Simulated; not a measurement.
# Li4O4, a composed functional: a self-consistent calculation at fixed positions

Program: an electronic-structure code (development build), plane waves with its own PAW datasets. The cell is a known structure type with other elements put in, then strained and with its atoms displaced. It was generated, and needn't be a real material.

## Input

Lengths are in Å, energies in eV and positions fractional. Keys for the starting density, mixing and convergence are left out.

```yaml
crystal:
  lattice:
    - [2.586552, 2.693088, -0.000152]
    - [2.583767, -2.690408, -0.000684]
    - [0.000804, -0.000493, -4.981915]
  atoms:
    - { symbol: Li, position: [0.405113, 0.095722, 0.752565] }
    - { symbol: Li, position: [0.09601, 0.41185, 0.243687] }
    - { symbol: Li, position: [0.591661, 0.909549, 0.251045] }
    - { symbol: Li, position: [0.911215, 0.591836, 0.752331] }
    - { symbol: O, position: [0.082973, 0.914024, 0.063193] }
    - { symbol: O, position: [0.403625, 0.589139, 0.568412] }
    - { symbol: O, position: [0.908006, 0.087292, 0.933838] }
    - { symbol: O, position: [0.582956, 0.417695, 0.434101] }
kpoints:
  mp_grid: { grid: [5, 5, 4], shift: [0.0, 0.5, 0.0] }
magnetization:
  spin_polarized: false
scf:
  occupations: { method: gaussian, width: 0.0349 }
  lower_state_search: "off"
hamiltonian:
  pseudopotentials: { kind: paw }
  xc: { exchange: { rpw86: 0.49, rpbe: 0.51 }, correlation: lda }
basis:
  ecutwfc: 420
```

## Result

- Free energy: -3144.5336 eV per cell, -393.0667 eV per atom (its zero depends on the PAW datasets)
- Energy extrapolated to zero smearing: -3144.5336 eV per cell
- Valence electrons: 36
- k-points at the start of the run: 51
- Spin: not polarised

Electrons near each atom are the smooth valence density's integral over a sphere (radii in Å: Li 1.40, O 0.95). The spheres may overlap, only waves up to 11 Å⁻¹ are summed, and the values aren't ionic charges.

| Atom | Electrons |
|---|---|
| Li 1 | 3.42 |
| Li 2 | 3.39 |
| Li 3 | 3.39 |
| Li 4 | 3.42 |
| O 5 | 6.56 |
| O 6 | 6.48 |
| O 7 | 6.56 |
| O 8 | 6.48 |

Long-wave Fourier components of the smooth valence density, as its integral over the cell times exp(-iG·r), in electrons:

| h k l | d, Å | Re | Im |
|---|---|---|---|
| 0 0 1 | 4.982 | 0.21 | 0.18 |
| 1 0 0 | 3.731 | 0.09 | -0.23 |
| 0 1 0 | 3.727 | -0.08 | 0.13 |
| 1 0 1 | 2.986 | 13.8 | 0.51 |
| 1 0 -1 | 2.986 | 13.6 | 0.28 |
| 0 1 1 | 2.985 | 13.7 | -0.16 |
| 0 1 -1 | 2.984 | 13.7 | -0.22 |
| 1 -1 0 | 2.692 | 4.07 | 0.31 |
| 1 1 0 | 2.585 | 8.87 | 0.50 |
| 0 0 2 | 2.491 | 3.40 | 0.01 |
| 1 -1 -1 | 2.368 | -0.11 | 0.12 |
| 1 -1 1 | 2.368 | 0.15 | -0.28 |
| 1 1 1 | 2.295 | -0.08 | 0.13 |
| 1 1 -1 | 2.294 | -0.02 | -0.08 |

This state isn't known to be the ground state.
